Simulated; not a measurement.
# RbCs2F6Sc, r2SCAN: a self-consistent calculation at fixed positions

Program: an electronic-structure code (development build), plane waves with its own PAW datasets. The cell is a known structure type with other elements put in, at an estimated volume. It was generated, and needn't be a real material.

## Input

Lengths are in Å, energies in eV and positions fractional. Keys for the starting density, mixing and convergence are left out.

```yaml
crystal:
  lattice:
    - [0.0, 4.835356, 4.835356]
    - [4.835356, 0.0, 4.835356]
    - [4.835356, 4.835356, 0.0]
  atoms:
    - { symbol: Rb, position: [0.5, 0.5, 0.5] }
    - { symbol: Cs, position: [0.25, 0.25, 0.25] }
    - { symbol: Cs, position: [0.75, 0.75, 0.75] }
    - { symbol: F, position: [0.782, 0.218, 0.218] }
    - { symbol: F, position: [0.218, 0.782, 0.218] }
    - { symbol: F, position: [0.218, 0.782, 0.782] }
    - { symbol: F, position: [0.782, 0.218, 0.782] }
    - { symbol: F, position: [0.218, 0.218, 0.782] }
    - { symbol: F, position: [0.782, 0.782, 0.218] }
    - { symbol: Sc, position: [0.0, 0.0, 0.0] }
kpoints:
  mp_grid: { grid: [3, 3, 3], shift: [0.0, 0.0, 0.0] }
magnetization:
  spin_polarized: false
scf:
  occupations: { method: fermi_dirac }
  lower_state_search: "off"
hamiltonian:
  pseudopotentials: { kind: paw }
  xc: r2scan
basis:
  ecutwfc: 500
```

## Result

- Free energy: -21666.8746 eV per cell, -2166.6875 eV per atom (its zero depends on the PAW datasets)
- Energy extrapolated to zero smearing: -21666.8746 eV per cell
- Valence electrons: 80
- k-points at the start of the run: 4
- Spin: not polarised

Electrons near each atom are the smooth valence density's integral over a sphere (radii in Å: Rb 1.40, Cs 1.40, F 0.96, Sc 1.40). The spheres may overlap, only waves up to 11 Å⁻¹ are summed, and the values aren't ionic charges.

| Atom | Electrons |
|---|---|
| Rb 1 | 7.49 |
| Cs 2 | 6.66 |
| Cs 3 | 6.66 |
| F 4 | 6.71 |
| F 5 | 6.71 |
| F 6 | 6.71 |
| F 7 | 6.71 |
| F 8 | 6.71 |
| F 9 | 6.71 |
| Sc 10 | 9.67 |

Long-wave Fourier components of the smooth valence density, as its integral over the cell times exp(-iG·r), in electrons:

| h k l | d, Å | Re | Im |
|---|---|---|---|
| 0 0 1 | 5.583 | 9.89 | 0.00 |
| 0 1 0 | 5.583 | 9.89 | 0.00 |
| 1 0 0 | 5.583 | 9.89 | 0.00 |
| 1 1 1 | 5.583 | 9.89 | 0.00 |
| 0 1 1 | 4.835 | 17.6 | 0.00 |
| 1 0 1 | 4.835 | 17.6 | 0.00 |
| 1 1 0 | 4.835 | 17.6 | 0.00 |
| 0 1 -1 | 3.419 | 9.26 | 0.00 |
| 1 0 -1 | 3.419 | 9.26 | 0.00 |
| 1 1 2 | 3.419 | 9.26 | 0.00 |
| 1 2 1 | 3.419 | 9.26 | 0.00 |
| 1 -1 0 | 3.419 | 9.26 | 0.00 |
| 2 1 1 | 3.419 | 9.26 | 0.00 |
| 0 1 2 | 2.916 | 0.14 | 0.00 |

This state isn't known to be the ground state.
